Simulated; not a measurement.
# Cu2O4H4, a composed functional: a self-consistent calculation at fixed positions

Program: an electronic-structure code (development build), plane waves with its own PAW datasets. The cell is a known structure type with other elements put in, at an estimated volume. It was generated, and needn't be a real material.

## Input

Lengths are in Å, energies in eV and positions fractional. Keys for the starting density, mixing and convergence are left out.

```yaml
crystal:
  lattice:
    - [2.8576487, 0.0, 0.0]
    - [1.42882435, -6.08094855, 0.0]
    - [0.0, 0.0, -3.6853324]
  atoms:
    - { symbol: Cu, position: [0.6828, 0.6344, 0.75] }
    - { symbol: Cu, position: [0.3172, 0.3656, 0.25] }
    - { symbol: O, position: [0.2902, 0.4196, 0.75] }
    - { symbol: O, position: [0.7098, 0.5804, 0.25] }
    - { symbol: O, position: [0.082, 0.836, 0.75] }
    - { symbol: O, position: [0.918, 0.164, 0.25] }
    - { symbol: H, position: [0.0186, 0.9628, 0.6076] }
    - { symbol: H, position: [0.9814, 0.0372, 0.1076] }
    - { symbol: H, position: [0.9814, 0.0372, 0.3924] }
    - { symbol: H, position: [0.0186, 0.9628, 0.8924] }
kpoints:
  mp_grid: { grid: [6, 3, 5], shift: [0.0, 0.5, 0.5] }
magnetization:
  spin_polarized: false
scf:
  occupations: { method: fermi_dirac, width: 0.0128 }
  lower_state_search: "off"
hamiltonian:
  pseudopotentials: { kind: paw }
  xc: { exchange: rpbe, correlation: lda }
basis:
  ecutwfc: 420
```

## Result

- Free energy: -15683.5789 eV per cell, -1568.3579 eV per atom (its zero depends on the PAW datasets)
- Energy extrapolated to zero smearing: -15683.5785 eV per cell
- Valence electrons: 66
- k-points at the start of the run: 30
- Spin: not polarised

Electrons near each atom are the smooth valence density's integral over a sphere (radii in Å: Cu 1.40, O 0.95, H 0.66). The spheres may overlap, only waves up to 11 Å⁻¹ are summed, and the values aren't ionic charges.

| Atom | Electrons |
|---|---|
| Cu 1 | 20.17 |
| Cu 2 | 20.17 |
| O 3 | 5.81 |
| O 4 | 5.81 |
| O 5 | 6.21 |
| O 6 | 6.21 |
| H 7 | 1.32 |
| H 8 | 1.32 |
| H 9 | 1.32 |
| H 10 | 1.32 |

Long-wave Fourier components of the smooth valence density, as its integral over the cell times exp(-iG·r), in electrons:

| h k l | d, Å | Re | Im |
|---|---|---|---|
| 0 1 0 | 6.081 | -24.4 | 0.00 |
| 0 1 1 | 3.152 | -25.8 | 0.00 |
| 0 1 -1 | 3.152 | 25.8 | 0.00 |
| 0 2 0 | 3.041 | -0.91 | 0.00 |
| 1 0 0 | 2.782 | -4.29 | 0.00 |
| 1 1 0 | 2.782 | -4.29 | 0.00 |
| 0 2 1 | 2.345 | 11.9 | 0.00 |
| 0 2 -1 | 2.345 | -11.9 | 0.00 |
| 1 2 0 | 2.336 | 31.4 | 0.00 |
| 1 -1 0 | 2.336 | 31.4 | 0.00 |
| 1 0 1 | 2.220 | -12.2 | 0.00 |
| 1 0 -1 | 2.220 | 12.2 | 0.00 |
| 1 1 1 | 2.220 | 12.2 | 0.00 |
| 1 1 -1 | 2.220 | -12.2 | 0.00 |

This state isn't known to be the ground state.
